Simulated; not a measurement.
# LuSi2Ru2, PBE: a self-consistent calculation at fixed positions

Program: an electronic-structure code (development build), plane waves with its own PAW datasets. The cell is a known structure type with other elements put in, then strained and with its atoms displaced. It was generated, and needn't be a real material.

## Input

Lengths are in Å, energies in eV and positions fractional. Keys for the starting density, mixing and convergence are left out.

```yaml
crystal:
  lattice:
    - [0.067142, 4.132969, -0.037601]
    - [3.914581, 0.067142, -0.04239]
    - [2.039308, 2.143029, -4.663327]
  atoms:
    - { symbol: Lu, position: [0.005015, 0.010835, 0.989168] }
    - { symbol: Si, position: [0.394809, 0.372506, 0.24264] }
    - { symbol: Si, position: [0.643439, 0.640692, 0.757116] }
    - { symbol: Ru, position: [0.743796, 0.219828, 0.495761] }
    - { symbol: Ru, position: [0.254515, 0.747994, 0.507002] }
kpoints:
  mp_grid: { grid: [5, 5, 4], shift: [0.5, 0.5, 0.0] }
magnetization:
  spin_polarized: false
scf:
  occupations: { method: fermi_dirac }
  lower_state_search: "off"
hamiltonian:
  pseudopotentials: { kind: paw }
  xc: pbe
basis:
  ecutwfc: 420
```

## Result

- Free energy: -27764.6901 eV per cell, -5552.9380 eV per atom (its zero depends on the PAW datasets)
- Energy extrapolated to zero smearing: -27764.6557 eV per cell
- Valence electrons: 65
- k-points at the start of the run: 51
- Spin: not polarised

Electrons near each atom are the smooth valence density's integral over a sphere (radii in Å: Lu 1.40, Si 1.40, Ru 1.40). The spheres may overlap, only waves up to 11 Å⁻¹ are summed, and the values aren't ionic charges.

| Atom | Electrons |
|---|---|
| Lu 1 | 22.96 |
| Si 2 | 4.33 |
| Si 3 | 4.51 |
| Ru 4 | 15.74 |
| Ru 5 | 15.69 |

Long-wave Fourier components of the smooth valence density, as its integral over the cell times exp(-iG·r), in electrons:

| h k l | d, Å | Re | Im |
|---|---|---|---|
| 0 0 1 | 4.622 | -4.68 | 1.65 |
| 1 0 1 | 3.797 | 18.2 | 1.03 |
| 1 0 0 | 3.747 | 15.9 | -0.29 |
| 0 1 1 | 3.630 | 13.5 | -0.16 |
| 0 1 0 | 3.576 | 18.6 | -0.99 |
| 1 1 1 | 2.889 | 0.35 | -2.72 |
| 1 -1 0 | 2.795 | 0.22 | 2.20 |
| 1 0 2 | 2.491 | 14.2 | 1.52 |
| 1 1 2 | 2.481 | 30.7 | 1.93 |
| 1 0 -1 | 2.449 | 15.6 | -1.59 |
| 0 1 2 | 2.446 | 18.0 | 1.18 |
| 1 1 0 | 2.420 | 29.8 | 0.19 |
| 0 1 -1 | 2.397 | 14.4 | -2.13 |
| 1 -1 -1 | 2.394 | 29.8 | -1.78 |

This state isn't known to be the ground state.
